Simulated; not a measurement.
# Al4P6, PBE: a self-consistent calculation at fixed positions

Program: an electronic-structure code (development build), plane waves with its own PAW datasets. The cell is a known structure type with other elements put in, at an estimated volume. It was generated, and needn't be a real material.

## Input

Lengths are in Å, energies in eV and positions fractional. Keys for the starting density, mixing and convergence are left out.

```yaml
crystal:
  lattice:
    - [-4.146655, 0.0, 3.924602]
    - [4.146655, 0.0, 3.924602]
    - [0.0, 6.237031, 3.924602]
  atoms:
    - { symbol: Al, position: [0.75, 0.25, 0.5] }
    - { symbol: Al, position: [0.25, 0.75, 0.5] }
    - { symbol: P, position: [0.1246, 0.1246, 0.1424] }
    - { symbol: P, position: [0.267, 0.267, 0.8576] }
    - { symbol: P, position: [0.8754, 0.8754, 0.8576] }
    - { symbol: P, position: [0.733, 0.733, 0.1424] }
    - { symbol: P, position: [0.8565, 0.8565, 0.287] }
    - { symbol: P, position: [0.1435, 0.1435, 0.713] }
    - { symbol: Al, position: [0.71227, 0.28773, 0.0] }
    - { symbol: Al, position: [0.28773, 0.71227, 0.0] }
kpoints:
  mp_grid: { grid: [4, 4, 3], shift: [0.5, 0.5, 0.0] }
magnetization:
  spin_polarized: false
scf:
  occupations: { method: fermi_dirac }
  lower_state_search: "off"
hamiltonian:
  pseudopotentials: { kind: paw }
  xc: pbe
basis:
  ecutwfc: 420
```

## Result

- Free energy: -6668.8547 eV per cell, -666.8855 eV per atom (its zero depends on the PAW datasets)
- Energy extrapolated to zero smearing: -6668.7939 eV per cell
- Valence electrons: 42
- k-points at the start of the run: 16
- Spin: not polarised

Electrons near each atom are the smooth valence density's integral over a sphere (radii in Å: Al 1.40, P 1.39). The spheres may overlap, only waves up to 11 Å⁻¹ are summed, and the values aren't ionic charges.

| Atom | Electrons |
|---|---|
| Al 1 | 1.60 |
| Al 2 | 1.60 |
| P 3 | 5.87 |
| P 4 | 5.87 |
| P 5 | 5.87 |
| P 6 | 5.87 |
| P 7 | 5.85 |
| P 8 | 5.85 |
| Al 9 | 1.70 |
| Al 10 | 1.70 |

Long-wave Fourier components of the smooth valence density, as its integral over the cell times exp(-iG·r), in electrons:

| h k l | d, Å | Re | Im |
|---|---|---|---|
| 0 0 1 | 6.237 | 8.06 | 0.00 |
| 0 1 0 | 5.185 | 7.91 | 0.00 |
| 0 1 1 | 5.185 | 7.91 | 0.00 |
| 1 0 0 | 5.185 | 7.91 | 0.00 |
| 1 0 1 | 5.185 | 7.91 | 0.00 |
| 1 -1 0 | 4.147 | 13.4 | 0.00 |
| 1 1 1 | 3.925 | -2.96 | 0.00 |
| 1 -1 1 | 3.453 | 4.95 | 0.00 |
| 1 -1 -1 | 3.453 | 4.95 | 0.00 |
| 0 1 2 | 3.359 | -3.61 | 0.00 |
| 0 1 -1 | 3.359 | -3.61 | 0.00 |
| 1 0 2 | 3.359 | -3.61 | 0.00 |
| 1 0 -1 | 3.359 | -3.61 | 0.00 |
| 1 1 0 | 3.322 | -2.79 | 0.00 |

This state isn't known to be the ground state.
